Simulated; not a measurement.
# PaO2, a composed functional: a self-consistent calculation at fixed positions

Program: an electronic-structure code (development build), plane waves with its own PAW datasets. The cell is strained, with displaced atoms. It was generated, and needn't be a real material.

## Input

Lengths are in Å, energies in eV and positions fractional. Keys for the starting density, mixing and convergence are left out.

```yaml
crystal:
  lattice:
    - [-0.043994, 2.692074, 2.692894]
    - [2.709664, -0.029649, 2.678548]
    - [2.703168, 2.671233, -0.023153]
  atoms:
    - { symbol: Pa, position: [0.013797, 0.955281, 0.033144] }
    - { symbol: O, position: [0.220027, 0.280474, 0.252981] }
    - { symbol: O, position: [0.758699, 0.75248, 0.729292] }
kpoints:
  mp_grid: { grid: [6, 6, 6], shift: [0.5, 0.5, 0.0] }
magnetization:
  spin_polarized: false
scf:
  occupations: { method: cold, width: 0.0327 }
  lower_state_search: "off"
hamiltonian:
  pseudopotentials: { kind: paw }
  xc: { exchange: r2scan, correlation: pbe }
basis:
  ecutwfc: 500
```

## Result

- Free energy: -14798.6387 eV per cell, -4932.8796 eV per atom (its zero depends on the PAW datasets)
- Energy extrapolated to zero smearing: -14798.6388 eV per cell
- Valence electrons: 25
- k-points at the start of the run: 108
- Spin: not polarised

Electrons near each atom are the smooth valence density's integral over a sphere (radii in Å: Pa 1.40, O 0.95). The spheres may overlap, only waves up to 11 Å⁻¹ are summed, and the values aren't ionic charges.

| Atom | Electrons |
|---|---|
| Pa 1 | 9.88 |
| O 2 | 5.85 |
| O 3 | 5.84 |

Long-wave Fourier components of the smooth valence density, as the integral over the cell of the density times exp(-iG·r), in electrons:

| h k l | d, Å | Re | Im |
|---|---|---|---|
| 1 0 0 | 3.156 | 6.27 | -0.37 |
| 0 1 0 | 3.134 | 4.07 | 1.52 |
| 0 0 1 | 3.124 | 4.26 | -1.10 |
| 1 1 1 | 3.089 | 5.35 | -0.07 |
| 0 1 1 | 2.728 | -4.44 | 0.69 |
| 1 1 0 | 2.697 | -4.63 | 1.06 |
| 1 0 1 | 2.696 | -4.67 | -2.16 |
| 1 -1 0 | 1.936 | 7.03 | 0.47 |
| 1 0 -1 | 1.931 | 7.19 | 0.23 |
| 0 1 -1 | 1.910 | 6.89 | -0.29 |
| 1 2 1 | 1.905 | 6.97 | -0.14 |
| 2 1 1 | 1.903 | 7.04 | 0.36 |
| 1 1 2 | 1.900 | 6.97 | 0.14 |
| 1 -1 -1 | 1.656 | -0.65 | -0.24 |

This state isn't known to be the ground state.
